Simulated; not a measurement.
# CaF6Ti, PBE: a self-consistent calculation at fixed positions

Program: an electronic-structure code (development build), plane waves with its own PAW datasets. The cell is strained, with displaced atoms. It was generated, and needn't be a real material.

## Input

Lengths are in Å, energies in eV and positions fractional. Keys for the starting density, mixing and convergence are left out.

```yaml
crystal:
  lattice:
    - [2.867381, 1.728428, 4.705785]
    - [-3.0115, 1.718447, 4.797568]
    - [-2.948084, -5.172533, 0.044909]
  atoms:
    - { symbol: Ca, position: [0.025388, 0.467858, 0.493608] }
    - { symbol: F, position: [0.459805, 0.691928, 0.221211] }
    - { symbol: F, position: [0.968072, 0.243178, 0.717521] }
    - { symbol: F, position: [0.956961, 0.225139, 0.26305] }
    - { symbol: F, position: [0.519065, 0.282145, 0.726879] }
    - { symbol: F, position: [0.061493, 0.737377, 0.769554] }
    - { symbol: F, position: [0.052835, 0.752392, 0.309173] }
    - { symbol: Ti, position: [0.966572, 0.013255, 0.003956] }
kpoints:
  mp_grid: { grid: [5, 4, 4], shift: [0.5, 0.0, 0.0] }
magnetization:
  spin_polarized: false
scf:
  occupations: { method: fermi_dirac }
  lower_state_search: "off"
hamiltonian:
  pseudopotentials: { kind: paw }
  xc: pbe
basis:
  ecutwfc: 420
```

## Result

- Free energy: -9175.8442 eV per cell, -1146.9805 eV per atom (its zero depends on the PAW datasets)
- Energy extrapolated to zero smearing: -9175.8441 eV per cell
- Valence electrons: 64
- k-points at the start of the run: 42
- Spin: not polarised

Electrons near each atom are the smooth valence density's integral over a sphere (radii in Å: Ca 1.40, F 0.96, Ti 1.40). The spheres may overlap, only waves up to 11 Å⁻¹ are summed, and the values aren't ionic charges.

| Atom | Electrons |
|---|---|
| Ca 1 | 8.91 |
| F 2 | 6.65 |
| F 3 | 6.67 |
| F 4 | 6.71 |
| F 5 | 6.73 |
| F 6 | 6.64 |
| F 7 | 6.68 |
| Ti 8 | 10.89 |

Long-wave Fourier components of the smooth valence density, as its integral over the cell times exp(-iG·r), in electrons:

| h k l | d, Å | Re | Im |
|---|---|---|---|
| 0 0 1 | 4.857 | -1.60 | -0.17 |
| 0 1 0 | 4.845 | -1.05 | -2.37 |
| 1 0 -1 | 4.774 | -0.57 | 2.99 |
| 1 1 0 | 4.750 | 15.8 | 1.73 |
| 0 1 1 | 4.210 | 26.2 | 2.64 |
| 1 1 -1 | 4.184 | 25.7 | 2.64 |
| 1 0 0 | 4.095 | 26.7 | -1.65 |
| 1 0 -2 | 2.976 | 1.81 | -4.92 |
| 0 1 -1 | 2.968 | 2.03 | 2.71 |
| 1 2 0 | 2.959 | -0.03 | 2.09 |
| 1 -1 -1 | 2.938 | 1.42 | 2.69 |
| 1 1 1 | 2.932 | 2.29 | -2.58 |
| 2 1 -1 | 2.887 | 1.25 | 2.36 |
| 1 1 -2 | 2.542 | -3.26 | 1.49 |

This state isn't known to be the ground state.
